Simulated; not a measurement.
# Ba4Zn2P4, LDA: a self-consistent calculation at fixed positions

Program: an electronic-structure code (development build), plane waves with its own PAW datasets. The cell is strained, with displaced atoms. It was generated, and needn't be a real material.

## Input

Lengths are in Å, energies in eV and positions fractional. Keys for the starting density, mixing and convergence are left out.

```yaml
crystal:
  lattice:
    - [0.013939, 0.073585, 6.384795]
    - [6.923722, -0.083486, 0.014749]
    - [3.373902, 6.394979, -3.109491]
  atoms:
    - { symbol: Ba, position: [0.366579, 0.845331, 0.703916] }
    - { symbol: Ba, position: [0.652172, 0.183847, 0.298563] }
    - { symbol: Ba, position: [0.123281, 0.546111, 0.260861] }
    - { symbol: Ba, position: [0.858585, 0.44092, 0.731264] }
    - { symbol: Zn, position: [0.245088, 0.992187, 0.9885] }
    - { symbol: Zn, position: [0.76547, 0.004388, 0.042827] }
    - { symbol: P, position: [0.078223, 0.120292, 0.196169] }
    - { symbol: P, position: [0.892327, 0.914742, 0.78261] }
    - { symbol: P, position: [0.400306, 0.294822, 0.805205] }
    - { symbol: P, position: [0.619839, 0.67594, 0.234384] }
kpoints:
  mp_grid: { grid: [3, 3, 3], shift: [0.0, 0.5, 0.0] }
magnetization:
  spin_polarized: false
scf:
  occupations: { method: fermi_dirac }
  lower_state_search: "off"
hamiltonian:
  pseudopotentials: { kind: paw }
  xc: lda
total_charge: -1
basis:
  ecutwfc: 420
```

## Result

- Free energy: -32515.1669 eV per cell, -3251.5167 eV per atom (its zero depends on the PAW datasets)
- Energy extrapolated to zero smearing: -32515.1026 eV per cell
- Valence electrons: 85
- k-points at the start of the run: 14
- Spin: not polarised

Electrons near each atom are the smooth valence density's integral over a sphere (radii in Å: Ba 1.40, Zn 1.40, P 1.39). The spheres may overlap, only waves up to 11 Å⁻¹ are summed, and the values aren't ionic charges.

| Atom | Electrons |
|---|---|
| Ba 1 | 7.40 |
| Ba 2 | 7.44 |
| Ba 3 | 7.43 |
| Ba 4 | 7.43 |
| Zn 5 | 11.38 |
| Zn 6 | 11.50 |
| P 7 | 4.57 |
| P 8 | 4.46 |
| P 9 | 4.43 |
| P 10 | 4.41 |

Long-wave Fourier components of the smooth valence density, as its integral over the cell times exp(-iG·r), in electrons:

| h k l | d, Å | Re | Im |
|---|---|---|---|
| 0 0 1 | 6.471 | 19.7 | -2.20 |
| 0 1 0 | 6.167 | 18.3 | -2.02 |
| 0 1 1 | 6.042 | 16.6 | -0.10 |
| 1 0 0 | 5.779 | 2.59 | 2.07 |
| 1 0 -1 | 5.673 | -1.00 | 0.32 |
| 1 1 0 | 4.704 | 2.01 | -1.33 |
| 1 -1 -1 | 4.682 | -2.88 | 0.35 |
| 1 -1 0 | 3.855 | -7.58 | -0.14 |
| 1 1 1 | 3.805 | 11.7 | -0.40 |
| 1 1 -1 | 3.804 | -9.20 | 0.96 |
| 1 -1 -2 | 3.734 | 0.14 | -1.69 |
| 0 1 -1 | 3.702 | 21.5 | -0.46 |
| 0 1 2 | 3.621 | 24.0 | -3.23 |
| 1 0 1 | 3.613 | 6.18 | -2.44 |

This state isn't known to be the ground state.
